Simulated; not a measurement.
# OBH3, a composed functional: a self-consistent calculation at fixed positions

Program: an electronic-structure code (development build), plane waves with its own PAW datasets. The system is an isolated atom, molecule or cluster in a periodic box.

## Input

Lengths are in Å, energies in eV and positions fractional. Keys for the starting density, mixing and convergence are left out.

```yaml
crystal:
  lattice:
    - [11.225658, 0.0, 0.0]
    - [0.0, 11.93691, 0.0]
    - [0.0, 0.0, 10.620298]
  atoms:
    - { symbol: O, position: [0.41218114, 0.530747653, 0.562796464] }
    - { symbol: B, position: [0.500545734, 0.477838544, 0.481392729] }
    - { symbol: H, position: [0.429623768, 0.612378364, 0.564324396] }
    - { symbol: H, position: [0.480842157, 0.387621636, 0.435675604] }
    - { symbol: H, position: [0.58781886, 0.526489127, 0.455598902] }
kpoints:
  mp_grid: { grid: [1, 1, 1], shift: [0.0, 0.0, 0.0] }
magnetization:
  spin_polarized: false
scf:
  occupations: { method: gaussian, width: 0.1013 }
  lower_state_search: "off"
hamiltonian:
  pseudopotentials: { kind: paw }
  xc:
    exchange: { pbe: { weight: 1.0, kappa: 1.007, mu: 0.1186 } }
    correlation: lda
basis:
  ecutwfc: 420
```

## Result

- Free energy: -772.2234 eV per cell, -154.4447 eV per atom (its zero depends on the PAW datasets)
- Energy extrapolated to zero smearing: -772.2234 eV per cell
- Valence electrons: 12
- k-points at the start of the run: 1
- Spin: not polarised

Electrons near each atom are the smooth valence density's integral over a sphere (radii in Å: O 0.95, B 1.15, H 0.66). The spheres may overlap, only waves up to 11 Å⁻¹ are summed, and the values aren't ionic charges.

| Atom | Electrons |
|---|---|
| O 1 | 5.86 |
| B 2 | 3.56 |
| H 3 | 0.98 |
| H 4 | 0.79 |
| H 5 | 0.82 |

Long-wave Fourier components of the smooth valence density, as its integral over the cell times exp(-iG·r), in electrons:

| h k l | d, Å | Re | Im |
|---|---|---|---|
| 0 1 0 | 11.937 | -11.1 | 0.78 |
| 1 0 0 | 11.226 | -10.4 | -3.13 |
| 0 0 1 | 10.620 | -10.9 | 1.66 |
| 1 1 0 | 8.178 | 10.2 | 2.38 |
| 1 -1 0 | 8.178 | 8.96 | 3.45 |
| 0 1 1 | 7.934 | 9.15 | -2.33 |
| 0 1 -1 | 7.934 | 10.9 | 0.94 |
| 1 0 1 | 7.715 | 10.9 | 1.49 |
| 1 0 -1 | 7.715 | 7.97 | 4.08 |
| 1 1 1 | 6.479 | -9.86 | -0.48 |
| 1 1 -1 | 6.479 | -8.64 | -3.75 |
| 1 -1 1 | 6.479 | -10.3 | -2.12 |
| 1 -1 -1 | 6.479 | -5.97 | -4.01 |
| 0 2 0 | 5.968 | 8.75 | -1.60 |

This state isn't known to be the ground state.
